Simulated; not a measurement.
# O4Zr2, a composed functional: a self-consistent calculation at fixed positions

Program: an electronic-structure code (development build), plane waves with its own PAW datasets. The cell is strained, with displaced atoms. It was generated, and needn't be a real material.

## Input

Lengths are in Å, energies in eV and positions fractional. Keys for the starting density, mixing and convergence are left out.

```yaml
crystal:
  lattice:
    - [3.5091905, 0.00040379, -0.00059655]
    - [0.00040379, 3.50929413, -0.00019336]
    - [-0.00086068, -0.00027896, 5.06506896]
  atoms:
    - { symbol: O, position: [0.99949722, 0.49311637, 0.05274095] }
    - { symbol: O, position: [0.00435905, 0.4949844, 0.55187085] }
    - { symbol: O, position: [0.50090679, 0.00669339, 0.45549072] }
    - { symbol: O, position: [0.49385176, 0.00281674, 0.94857621] }
    - { symbol: Zr, position: [0.00024373, 0.00376675, 0.99900777] }
    - { symbol: Zr, position: [0.50037471, 0.50263254, 0.49497539] }
kpoints:
  mp_grid: { grid: [4, 4, 2], shift: [0, 0, 0] }
magnetization:
  spin_polarized: false
scf:
  occupations: { method: fermi_dirac }
hamiltonian:
  pseudopotentials: { kind: paw }
  xc:
    exchange: hjs_pbesol
    correlation: pbesol
    exx: { coeff: 0.318, omega: 0.197 }
basis:
  ecutwfc: 420
```

## Result

The hybrid ran on the mesh above. Its free energy and density were then corrected to a 5×5×4 mesh, by adding the change that a PBEsol run showed between the two meshes.

- Free energy: -10554.2551 eV per cell, -1759.0425 eV per atom (its zero depends on the PAW datasets)
- Valence electrons: 48
- k-points at the start of the run: 20
- Spin: not polarised

Electrons near each atom are the smooth valence density's integral over a sphere (radii in Å: O 0.95, Zr 1.40). The spheres may overlap, only waves up to 11 Å⁻¹ are summed, and the values aren't ionic charges.

| Atom | Electrons |
|---|---|
| O 1 | 6.14 |
| O 2 | 6.13 |
| O 3 | 6.15 |
| O 4 | 6.14 |
| Zr 5 | 12.39 |
| Zr 6 | 12.41 |

Long-wave Fourier components of the smooth valence density, as its integral over the cell times exp(-iG·r), in electrons:

| h k l | d, Å | Re | Im |
|---|---|---|---|
| 0 0 1 | 5.065 | -0.08 | -0.02 |
| 0 1 0 | 3.509 | 0.01 | -0.73 |
| 1 0 0 | 3.509 | 0.00 | -0.28 |
| 1 0 -1 | 2.885 | 11.3 | -0.09 |
| 0 1 -1 | 2.885 | 11.3 | -0.60 |
| 0 1 1 | 2.884 | 11.2 | 0.25 |
| 1 0 1 | 2.884 | 11.5 | -0.07 |
| 0 0 2 | 2.533 | 23.2 | 0.02 |
| 1 1 0 | 2.482 | -6.77 | -0.30 |
| 1 -1 0 | 2.481 | -6.76 | 0.19 |
| 1 1 -1 | 2.229 | 0.04 | -0.18 |
| 1 -1 -1 | 2.228 | 0.04 | 0.12 |
| 1 1 1 | 2.228 | 0.07 | -0.63 |
| 1 -1 1 | 2.228 | 0.07 | -0.32 |

This state isn't known to be the ground state.
